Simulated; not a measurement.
# YBaFe2O5, a composed functional: a self-consistent calculation at fixed positions

Program: an electronic-structure code (development build), plane waves with its own PAW datasets. The cell is a slab in vacuum. It was generated, and needn't be a real material.

## Input

Lengths are in Å, energies in eV and positions fractional. Keys for the starting density, mixing and convergence are left out.

```yaml
crystal:
  lattice:
    - [5.433456, 0.0, 0.0]
    - [0.185598, -7.771774, 0.0]
    - [0.0, 0.0, 18.5998072]
  atoms:
    - { symbol: "Y", position: [0.357057, 0.505032, 0.5318614] }
    - { symbol: Ba, position: [0.432554, 0.993415, 0.53533494] }
    - { symbol: Fe, position: [0.888568, 0.258321, 0.54300602] }
    - { symbol: Fe, position: [0.842342, 0.73748, 0.52297627] }
    - { symbol: O, position: [0.897543, 0.019506, 0.52045058] }
    - { symbol: O, position: [0.631, 0.306154, 0.4579483] }
    - { symbol: O, position: [0.601261, 0.678127, 0.46325942] }
    - { symbol: O, position: [0.134173, 0.315493, 0.45699399] }
    - { symbol: O, position: [0.156001, 0.694965, 0.45956847] }
kpoints:
  mp_grid: { grid: [4, 3, 1], shift: [0.0, 0.5, 0.0] }
magnetization:
  spin_polarized: false
scf:
  occupations: { method: fermi_dirac }
  lower_state_search: "off"
hamiltonian:
  pseudopotentials: { kind: paw }
  xc: { exchange: r2scan, correlation: pbe }
efield:
  axis: 3
  dipole_correction: true
basis:
  ecutwfc: 500
```

## Result

- Free energy: -21625.6421 eV per cell, -2402.8491 eV per atom (its zero depends on the PAW datasets)
- Energy extrapolated to zero smearing: -21625.4936 eV per cell
- Valence electrons: 83
- k-points at the start of the run: 7
- Spin: not polarised

Electrons near each atom are the smooth valence density's integral over a sphere (radii in Å: Y 1.40, Ba 1.40, Fe 1.40, O 0.95). The spheres may overlap, only waves up to 11 Å⁻¹ are summed, and the values aren't ionic charges.

| Atom | Electrons |
|---|---|
| Y 1 | 8.82 |
| Ba 2 | 7.35 |
| Fe 3 | 15.43 |
| Fe 4 | 15.67 |
| O 5 | 5.59 |
| O 6 | 5.37 |
| O 7 | 5.55 |
| O 8 | 5.38 |
| O 9 | 5.46 |

Long-wave Fourier components of the smooth valence density, as the integral over the cell of the density times exp(-iG·r), in electrons:

| h k l | d, Å | Re | Im |
|---|---|---|---|
| 0 0 1 | 18.600 | -79.8 | 5.15 |
| 0 0 2 | 9.300 | 70.8 | -9.40 |
| 0 1 0 | 7.772 | -6.49 | -0.25 |
| 0 1 1 | 7.171 | 7.62 | 2.27 |
| 0 1 -1 | 7.171 | 4.67 | -2.66 |
| 0 0 3 | 6.200 | -57.8 | 12.3 |
| 0 1 2 | 5.963 | -7.90 | -3.25 |
| 0 1 -2 | 5.963 | -2.50 | 6.07 |
| 1 0 0 | 5.432 | 10.7 | 14.0 |
| 1 0 1 | 5.214 | -13.7 | -11.1 |
| 1 0 -1 | 5.214 | -7.05 | -16.2 |
| 0 1 3 | 4.847 | 7.33 | 3.16 |
| 0 1 -3 | 4.847 | 0.36 | -9.47 |
| 1 0 2 | 4.690 | 15.9 | 7.76 |

This state isn't known to be the ground state. Spin polarisation was switched off, and a magnetic state may lie much lower.
